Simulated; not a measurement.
# SnLiMgPd, PBEsol with spin-orbit coupling: a self-consistent calculation at fixed positions

Program: an electronic-structure code (development build), plane waves with its own PAW datasets. The cell is strained, with displaced atoms. It was generated, and needn't be a real material.

## Input

Lengths are in Å, energies in eV and positions fractional. Keys for the starting density, mixing and convergence are left out.

```yaml
crystal:
  lattice:
    - [-0.009111, 3.247442, 3.260292]
    - [3.276538, 0.005446, 3.245734]
    - [3.218221, 3.174568, 0.063763]
  atoms:
    - { symbol: Sn, position: [0.977381, 0.016302, 0.987854] }
    - { symbol: Li, position: [0.796829, 0.77723, 0.707864] }
    - { symbol: Mg, position: [0.477955, 0.523795, 0.505674] }
    - { symbol: Pd, position: [0.276583, 0.225392, 0.269803], spin: 1, spin_axis: [0.71185, 0.70219, 0.0141] }
kpoints:
  mp_grid: { grid: [5, 5, 5], shift: [0.5, 0.5, 0.0] }
magnetization:
  noncollinear: true
  spin_orbit: true
scf:
  occupations: { method: gaussian, width: 0.0291 }
hamiltonian:
  pseudopotentials: { kind: paw_fr }
  xc: pbesol
basis:
  ecutwfc: 420
```

## Result

- Free energy: -14977.7705 eV per cell, -3744.4426 eV per atom (its zero depends on the PAW datasets)
- Energy extrapolated to zero smearing: -14977.7700 eV per cell
- Valence electrons: 45
- k-points at the start of the run: 125
- Spin: spinor wavefunctions, with every site's spin moment under 0.01 μB

Electrons near each atom are the smooth valence density's integral over a sphere (radii in Å: Sn 1.40, Li 1.40, Mg 1.40, Pd 1.40). The spheres may overlap, only waves up to 11 Å⁻¹ are summed, and the values aren't ionic charges.

| Atom | Electrons |
|---|---|
| Sn 1 | 12.41 |
| Li 2 | 2.91 |
| Mg 3 | 9.03 |
| Pd 4 | 17.43 |

Long-wave Fourier components of the smooth valence density, as the integral over the cell of the density times exp(-iG·r), in electrons:

| h k l | d, Å | Re | Im |
|---|---|---|---|
| 1 0 0 | 3.763 | 0.23 | -11.1 |
| 1 1 1 | 3.749 | 3.27 | 12.8 |
| 0 1 0 | 3.740 | 4.39 | -11.1 |
| 0 0 1 | 3.651 | -0.45 | -10.2 |
| 0 1 1 | 3.251 | 1.61 | -2.16 |
| 1 1 0 | 3.220 | 1.93 | 1.31 |
| 1 0 1 | 3.207 | 2.01 | 6.22 |
| 1 -1 0 | 2.308 | 22.0 | 0.26 |
| 1 2 1 | 2.306 | 22.7 | -1.55 |
| 2 1 1 | 2.301 | 22.0 | -1.26 |
| 1 0 -1 | 2.270 | 22.2 | 0.27 |
| 1 1 2 | 2.259 | 22.0 | -1.50 |
| 0 1 -1 | 2.245 | 21.7 | -0.05 |
| 0 2 1 | 1.972 | -1.76 | 6.78 |

This state isn't known to be the ground state.
